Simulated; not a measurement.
# Co2Fe2, a composed functional: a self-consistent calculation at fixed positions

Program: an electronic-structure code (development build), plane waves with its own PAW datasets. The cell is strained, with displaced atoms. It was generated, and needn't be a real material.

## Input

Lengths are in Å, energies in eV and positions fractional. Keys for the starting density, mixing and convergence are left out.

```yaml
crystal:
  lattice:
    - [5.86826, 0.106171, 0.075177]
    - [0.053086, 3.027856, 0.017275]
    - [0.037589, 0.017275, 2.866019]
  atoms:
    - { symbol: Co, position: [0.997492, 0.002051, 0.0093], spin: 3.0 }
    - { symbol: Co, position: [0.491172, 0.992695, 0.010773], spin: 3.0 }
    - { symbol: Fe, position: [0.250786, 0.531592, 0.485607], spin: 4.0 }
    - { symbol: Fe, position: [0.749987, 0.479619, 0.501923], spin: 4.0 }
kpoints:
  mp_grid: { grid: [2, 4, 4], shift: [0, 0, 0] }
magnetization:
  spin_polarized: true
scf:
  occupations: { method: fermi_dirac }
hamiltonian:
  pseudopotentials: { kind: paw }
  xc: { preset: r2scan0, exx: 0.074 }
basis:
  ecutwfc: 500
```

## Result

The hybrid ran on the mesh above. Its free energy and density were then corrected to a 3×6×6 mesh, by adding the change that an r2SCAN run showed between the two meshes.

- Free energy: -19232.4604 eV per cell, -4808.1151 eV per atom (its zero depends on the PAW datasets)
- Valence electrons: 66
- k-points at the start of the run: 20
- Spin: collinear
- Total spin moment of the cell: about 9.7 μB

Electrons near each atom are the smooth valence density's integral over a sphere (radii in Å: Co 1.39, Fe 1.40). The spheres may overlap, only waves up to 11 Å⁻¹ are summed, and the values aren't ionic charges. The spin moments are the program's own, from other spheres that don't overlap.

| Atom | Electrons | Spin moment, μB |
|---|---|---|
| Co 1 | 16.70 | 1.97 |
| Co 2 | 16.70 | 1.97 |
| Fe 3 | 15.64 | 3.26 |
| Fe 4 | 15.60 | 3.30 |

Long-wave Fourier components of the smooth valence density, as its integral over the cell times exp(-iG·r), in electrons:

| h k l | d, Å | Re | Im |
|---|---|---|---|
| 1 0 0 | 5.864 | -0.05 | -0.62 |
| 0 1 0 | 3.026 | 2.75 | 1.22 |
| 2 0 0 | 2.932 | 2.36 | 1.89 |
| 0 0 1 | 2.865 | 2.44 | -2.43 |
| 1 1 0 | 2.729 | 3.61 | -1.31 |
| 1 -1 0 | 2.651 | -3.38 | 0.12 |
| 1 0 1 | 2.601 | -1.02 | -0.39 |
| 1 0 -1 | 2.549 | 1.16 | -0.60 |
| 2 1 0 | 2.144 | 37.6 | 1.06 |
| 0 1 1 | 2.092 | 37.0 | -0.85 |
| 2 0 1 | 2.076 | 36.9 | 0.75 |
| 2 -1 0 | 2.070 | 36.6 | 1.59 |
| 0 1 -1 | 2.069 | 36.3 | 0.31 |
| 2 0 -1 | 2.023 | 35.8 | 1.84 |

This state isn't known to be the ground state.
